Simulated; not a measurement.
# NiF6Pt, PBE with spin-orbit coupling: a self-consistent calculation at fixed positions

Program: an electronic-structure code (development build), plane waves with its own PAW datasets. The cell is strained, with displaced atoms. It was generated, and needn't be a real material.

## Input

Lengths are in Å, energies in eV and positions fractional. Keys for the starting density, mixing and convergence are left out.

```yaml
crystal:
  lattice:
    - [4.798666, 0.12386, 0.015523]
    - [-2.292067, 4.203865, -0.00584]
    - [-2.349219, 1.362055, 4.563013]
  atoms:
    - { symbol: Ni, position: [0.502649, 0.497118, 0.500359], spin: 2, spin_axis: [-0.44242, 0.25651, 0.85934] }
    - { symbol: F, position: [0.214056, 0.097433, 0.747141] }
    - { symbol: F, position: [0.909753, 0.382178, 0.74841] }
    - { symbol: F, position: [0.620582, 0.753069, 0.74323] }
    - { symbol: F, position: [0.74401, 0.863366, 0.262149] }
    - { symbol: F, position: [0.108437, 0.624828, 0.246923] }
    - { symbol: F, position: [0.35646, 0.232664, 0.255801] }
    - { symbol: Pt, position: [0.979729, 0.995394, 0.995659] }
kpoints:
  mp_grid: { grid: [5, 5, 4], shift: [0.0, 0.0, 0.0] }
magnetization:
  noncollinear: true
  spin_orbit: true
scf:
  occupations: { method: gaussian, width: 0.0521 }
hamiltonian:
  pseudopotentials: { kind: paw_fr }
  xc: pbe
basis:
  ecutwfc: 420
```

## Result

- Free energy: -23242.3599 eV per cell, -2905.2950 eV per atom (its zero depends on the PAW datasets)
- Energy extrapolated to zero smearing: -23242.3599 eV per cell
- Valence electrons: 78
- k-points at the start of the run: 100
- Spin: spinor wavefunctions
- Total spin moment of the cell: about (-1.7, 0.8, 0.7) μB

Electrons near each atom are the smooth valence density's integral over a sphere (radii in Å: Ni 1.38, F 0.96, Pt 1.40). The spheres may overlap, only waves up to 11 Å⁻¹ are summed, and the values aren't ionic charges. The spin moments are the program's own, under a smooth weight round each atom that overlaps its neighbours', so an atom can show some of a neighbour's spin and they needn't add up to the total.

| Atom | Electrons | Spin moment (x, y, z), μB |
|---|---|---|
| Ni 1 | 18.02 | -1.35, 0.64, 0.56 |
| F 2 | 6.77 | -0.07, 0.04, 0.03 |
| F 3 | 6.81 | -0.09, 0.05, 0.04 |
| F 4 | 6.77 | -0.10, 0.05, 0.05 |
| F 5 | 6.79 | -0.12, 0.06, 0.05 |
| F 6 | 6.79 | -0.09, 0.05, 0.04 |
| F 7 | 6.75 | -0.10, 0.05, 0.04 |
| Pt 8 | 18.10 | -0.05, 0.06, 0.03 |

Long-wave Fourier components of the smooth valence density, as its integral over the cell times exp(-iG·r), in electrons:

| h k l | d, Å | Re | Im |
|---|---|---|---|
| 0 0 1 | 4.570 | -2.64 | 0.40 |
| 1 0 0 | 4.086 | 0.81 | 0.88 |
| 0 1 0 | 4.069 | -0.96 | 1.47 |
| 1 -1 -1 | 3.914 | -0.64 | 1.18 |
| 0 1 1 | 3.620 | 30.3 | 1.00 |
| 1 0 -1 | 3.616 | 30.7 | -0.76 |
| 1 -1 0 | 3.521 | 31.2 | 1.38 |
| 1 0 1 | 2.681 | 19.0 | 1.96 |
| 0 1 -1 | 2.670 | 18.1 | -0.13 |
| 1 -1 -2 | 2.621 | 17.5 | -1.22 |
| 1 1 0 | 2.501 | 6.04 | -0.82 |
| 2 -1 -1 | 2.397 | 9.16 | 0.35 |
| 1 -2 -1 | 2.391 | 6.08 | 0.14 |
| 0 1 2 | 2.307 | -4.17 | 0.10 |

This state isn't known to be the ground state.
